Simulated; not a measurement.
# VCu3Se4, PBE +U: a self-consistent calculation at fixed positions

Program: an electronic-structure code (development build), plane waves with its own PAW datasets. The cell is a known structure type with other elements put in, at an estimated volume. It was generated, and needn't be a real material.

## Input

Lengths are in Å, energies in eV and positions fractional. Keys for the starting density, mixing and convergence are left out.

```yaml
crystal:
  lattice:
    - [5.565829, 0.0, 0.0]
    - [0.0, 5.565829, 0.0]
    - [0.0, 0.0, 5.565829]
  atoms:
    - { symbol: V, position: [0.0, 0.0, 0.0] }
    - { symbol: Cu, position: [0.5, 0.0, 0.0] }
    - { symbol: Cu, position: [0.0, 0.5, 0.0] }
    - { symbol: Cu, position: [0.0, 0.0, 0.5] }
    - { symbol: Se, position: [0.235, 0.235, 0.235] }
    - { symbol: Se, position: [0.235, 0.765, 0.765] }
    - { symbol: Se, position: [0.765, 0.765, 0.235] }
    - { symbol: Se, position: [0.765, 0.235, 0.765] }
kpoints:
  mp_grid: { grid: [3, 3, 3], shift: [0.5, 0.5, 0.5] }
magnetization:
  spin_polarized: false
scf:
  occupations: { method: fermi_dirac }
  lower_state_search: "off"
hamiltonian:
  pseudopotentials: { kind: paw }
  xc: pbe
  hubbard:
    projectors: atomic
    sites:
      - { species: Cu, l: d, u_eff: 6.97 }
      - { species: V, l: d, u_eff: 1.64 }
basis:
  ecutwfc: 420
```

## Result

- Free energy: -44664.2961 eV per cell, -5583.0370 eV per atom (its zero depends on the PAW datasets)
- Energy extrapolated to zero smearing: -44664.2950 eV per cell
- Valence electrons: 134
- k-points at the start of the run: 4
- Spin: not polarised

Electrons near each atom are the smooth valence density's integral over a sphere (radii in Å: V 1.40, Cu 1.40, Se 1.40). The spheres may overlap, only waves up to 11 Å⁻¹ are summed, and the values aren't ionic charges.

| Atom | Electrons |
|---|---|
| V 1 | 12.77 |
| Cu 2 | 18.83 |
| Cu 3 | 18.83 |
| Cu 4 | 18.83 |
| Se 5 | 15.23 |
| Se 6 | 15.23 |
| Se 7 | 15.23 |
| Se 8 | 15.23 |

Eigenvalues of the Hubbard occupation matrices (for one spin):

- V 1 3d: 0.41 0.41 0.58 0.58 0.58
- Cu 2 3d: 0.98 0.98 0.99 0.99 1.00
- Cu 3 3d: 0.98 0.98 0.99 0.99 1.00
- Cu 4 3d: 0.98 0.98 0.99 0.99 1.00

Long-wave Fourier components of the smooth valence density, as its integral over the cell times exp(-iG·r), in electrons:

| h k l | d, Å | Re | Im |
|---|---|---|---|
| 0 0 1 | 5.566 | 33.9 | 0.00 |
| 0 1 0 | 5.566 | 33.9 | 0.00 |
| 1 0 0 | 5.566 | 33.9 | 0.00 |
| 0 1 1 | 3.936 | -5.89 | 0.00 |
| 0 1 -1 | 3.936 | -5.89 | 0.00 |
| 1 0 1 | 3.936 | -5.89 | 0.00 |
| 1 0 -1 | 3.936 | -5.89 | 0.00 |
| 1 1 0 | 3.936 | -5.89 | 0.00 |
| 1 -1 0 | 3.936 | -5.89 | 0.00 |
| 1 1 1 | 3.213 | -36.3 | 44.7 |
| 1 1 -1 | 3.213 | -36.3 | -44.7 |
| 1 -1 1 | 3.213 | -36.3 | -44.7 |
| 1 -1 -1 | 3.213 | -36.3 | 44.7 |
| 0 0 2 | 2.783 | 9.52 | 0.00 |

This state isn't known to be the ground state.
